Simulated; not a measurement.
# BaH2S2, PBE with spin-orbit coupling: a self-consistent calculation at fixed positions

Program: an electronic-structure code (development build), plane waves with its own PAW datasets. The cell is a known structure type with other elements put in, at an estimated volume. It was generated, and needn't be a real material.

## Input

Lengths are in Å, energies in eV and positions fractional. Keys for the starting density, mixing and convergence are left out.

```yaml
crystal:
  lattice:
    - [3.98546, 0.0, 0.0]
    - [-1.99273, 3.451512, 0.0]
    - [0.0, 0.0, 6.537026]
  atoms:
    - { symbol: Ba, position: [0.0, 0.0, 0.0] }
    - { symbol: H, position: [0.3333, 0.6667, 0.6225] }
    - { symbol: H, position: [0.6667, 0.3333, 0.3775] }
    - { symbol: S, position: [0.3333, 0.6667, 0.2529] }
    - { symbol: S, position: [0.6667, 0.3333, 0.7471] }
kpoints:
  mp_grid: { grid: [5, 5, 3], shift: [0.0, 0.0, 0.0] }
magnetization:
  noncollinear: true
  spin_orbit: true
scf:
  occupations: { method: fermi_dirac }
hamiltonian:
  pseudopotentials: { kind: paw_fr }
  xc: pbe
basis:
  ecutwfc: 420
```

## Result

- Free energy: -7789.1154 eV per cell, -1557.8231 eV per atom (its zero depends on the PAW datasets)
- Energy extrapolated to zero smearing: -7789.1018 eV per cell
- Valence electrons: 24
- k-points at the start of the run: 24
- Spin: spinor wavefunctions, with every site's spin moment under 0.01 μB

Electrons near each atom are the smooth valence density's integral over a sphere (radii in Å: Ba 1.40, H 0.66, S 1.32). The spheres may overlap, only waves up to 11 Å⁻¹ are summed, and the values aren't ionic charges.

| Atom | Electrons |
|---|---|
| Ba 1 | 7.57 |
| H 2 | 0.38 |
| H 3 | 0.38 |
| S 4 | 5.24 |
| S 5 | 5.24 |

Long-wave Fourier components of the smooth valence density, as its integral over the cell times exp(-iG·r), in electrons:

| h k l | d, Å | Re | Im |
|---|---|---|---|
| 0 0 1 | 6.537 | 6.22 | 0.00 |
| 0 1 0 | 3.451 | 0.47 | 0.00 |
| 1 0 0 | 3.451 | 0.47 | 0.00 |
| 1 -1 0 | 3.451 | 0.47 | 0.00 |
| 0 0 2 | 3.268 | -1.97 | 0.00 |
| 0 1 1 | 3.052 | 8.03 | 0.00 |
| 0 1 -1 | 3.052 | -0.08 | 0.00 |
| 1 0 1 | 3.052 | -0.08 | 0.00 |
| 1 0 -1 | 3.052 | 8.03 | 0.00 |
| 1 -1 1 | 3.052 | 8.03 | 0.00 |
| 1 -1 -1 | 3.052 | -0.08 | 0.00 |
| 0 1 2 | 2.373 | 4.27 | 0.00 |
| 0 1 -2 | 2.373 | 2.82 | 0.00 |
| 1 0 2 | 2.373 | 2.82 | 0.00 |

This state isn't known to be the ground state.
